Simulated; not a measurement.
# YRh2Tl2, r2SCANh: a self-consistent calculation at fixed positions

Program: an electronic-structure code (development build), plane waves with its own PAW datasets. The cell is a known structure type with other elements put in, at an estimated volume. It was generated, and needn't be a real material.

## Input

Lengths are in Å, energies in eV and positions fractional. Keys for the starting density, mixing and convergence are left out.

```yaml
crystal:
  lattice:
    - [0.0, 4.552411, 0.0]
    - [4.552411, 0.0, 0.0]
    - [2.276205, 2.276205, -5.334007]
  atoms:
    - { symbol: "Y", position: [0.0, 0.0, 0.0] }
    - { symbol: Rh, position: [0.75, 0.25, 0.5] }
    - { symbol: Rh, position: [0.25, 0.75, 0.5] }
    - { symbol: Tl, position: [0.375, 0.375, 0.25] }
    - { symbol: Tl, position: [0.625, 0.625, 0.75] }
kpoints:
  mp_grid: { grid: [3, 3, 2], shift: [0, 0, 0] }
magnetization:
  spin_polarized: false
scf:
  occupations: { method: fermi_dirac, width: 0.0201 }
hamiltonian:
  pseudopotentials: { kind: paw }
  xc: r2scanh
basis:
  ecutwfc: 500
```

## Result

The hybrid ran on the mesh above. Its free energy and density were then corrected to a 4×4×4 mesh, by adding the change that an r2SCAN run showed between the two meshes.

- Free energy: -39604.5390 eV per cell, -7920.9078 eV per atom (its zero depends on the PAW datasets)
- Valence electrons: 71
- k-points at the start of the run: 8
- Spin: not polarised

Electrons near each atom are the smooth valence density's integral over a sphere (radii in Å: Y 1.40, Rh 1.40, Tl 1.40). The spheres may overlap, only waves up to 11 Å⁻¹ are summed, and the values aren't ionic charges.

| Atom | Electrons |
|---|---|
| Y 1 | 8.57 |
| Rh 2 | 16.27 |
| Rh 3 | 16.27 |
| Tl 4 | 11.64 |
| Tl 5 | 11.64 |

Long-wave Fourier components of the smooth valence density, as its integral over the cell times exp(-iG·r), in electrons:

| h k l | d, Å | Re | Im |
|---|---|---|---|
| 0 0 1 | 5.334 | -21.1 | 0.00 |
| 0 1 0 | 4.187 | -6.00 | 0.00 |
| 0 1 1 | 4.187 | -6.01 | 0.00 |
| 1 0 0 | 4.187 | -6.00 | 0.00 |
| 1 0 1 | 4.187 | -6.01 | 0.00 |
| 1 1 1 | 3.219 | -2.39 | 0.00 |
| 1 -1 0 | 3.219 | -2.31 | 0.00 |
| 0 1 2 | 2.802 | 13.7 | 0.00 |
| 0 1 -1 | 2.802 | 13.7 | 0.00 |
| 1 0 2 | 2.802 | 13.7 | 0.00 |
| 1 0 -1 | 2.802 | 13.7 | 0.00 |
| 1 1 0 | 2.756 | 24.6 | 0.00 |
| 1 1 2 | 2.756 | 24.6 | 0.00 |
| 1 -1 1 | 2.756 | 24.6 | 0.00 |

This state isn't known to be the ground state.
